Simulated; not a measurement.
# Pt4Gd4, a composed functional: a self-consistent calculation at fixed positions

Program: an electronic-structure code (development build), plane waves with its own PAW datasets. The cell matches entry 2310168 of the Crystallography Open Database, at 1.008 times its volume per atom.

## Input

Lengths are in Å, energies in eV and positions fractional. Keys for the starting density, mixing and convergence are left out.

```yaml
crystal:
  lattice:
    - [7.18433928, 0.0, 0.0]
    - [0.0, 4.47065669, 0.0]
    - [0.0, 0.0, 5.58982512]
  atoms:
    - { symbol: Pt, position: [0.04, 0.25, 0.653] }
    - { symbol: Pt, position: [0.46, 0.75, 0.153] }
    - { symbol: Pt, position: [0.54, 0.25, 0.847] }
    - { symbol: Pt, position: [0.96, 0.75, 0.347] }
    - { symbol: Gd, position: [0.185, 0.25, 0.144] }
    - { symbol: Gd, position: [0.315, 0.75, 0.644] }
    - { symbol: Gd, position: [0.685, 0.25, 0.356] }
    - { symbol: Gd, position: [0.815, 0.75, 0.856] }
kpoints:
  mp_grid: { grid: [3, 4, 3], shift: [0.5, 0.5, 0.5] }
magnetization:
  spin_polarized: false
scf:
  occupations: { method: gaussian, width: 0.0981 }
  lower_state_search: "off"
hamiltonian:
  pseudopotentials: { kind: paw }
  xc: { exchange: { rpbe: 0.57, rpw86: 0.43 }, correlation: lda }
basis:
  ecutwfc: 420
```

## Result

- Free energy: -88364.0466 eV per cell, -11045.5058 eV per atom (its zero depends on the PAW datasets)
- Energy extrapolated to zero smearing: -88363.9715 eV per cell
- Valence electrons: 144
- k-points at the start of the run: 8
- Spin: not polarised

Electrons near each atom are the smooth valence density's integral over a sphere (radii in Å: Pt 1.40, Gd 1.40). The spheres may overlap, only waves up to 11 Å⁻¹ are summed, and the values aren't ionic charges.

| Atom | Electrons |
|---|---|
| Pt 1 | 17.12 |
| Pt 2 | 17.12 |
| Pt 3 | 17.12 |
| Pt 4 | 17.12 |
| Gd 5 | 15.95 |
| Gd 6 | 15.95 |
| Gd 7 | 15.95 |
| Gd 8 | 15.95 |

Long-wave Fourier components of the smooth valence density, as its integral over the cell times exp(-iG·r), in electrons:

| h k l | d, Å | Re | Im |
|---|---|---|---|
| 1 0 1 | 4.412 | -18.1 | 0.00 |
| 1 0 -1 | 4.412 | -18.1 | 0.00 |
| 2 0 0 | 3.592 | 11.2 | 0.00 |
| 0 1 1 | 3.491 | 3.46 | 0.00 |
| 0 1 -1 | 3.491 | -3.46 | 0.00 |
| 1 1 1 | 3.140 | -18.4 | 0.00 |
| 1 1 -1 | 3.140 | -18.4 | 0.00 |
| 1 -1 1 | 3.140 | 18.4 | 0.00 |
| 1 -1 -1 | 3.140 | 18.4 | 0.00 |
| 2 0 1 | 3.022 | -6.92 | 0.00 |
| 2 0 -1 | 3.022 | 6.92 | 0.00 |
| 2 1 0 | 2.800 | -48.8 | 0.00 |
| 2 -1 0 | 2.800 | 48.8 | 0.00 |
| 0 0 2 | 2.795 | -23.8 | 0.00 |

A later search on this cell and these settings reached a state 101 meV per atom lower, so the state above isn't the ground state.
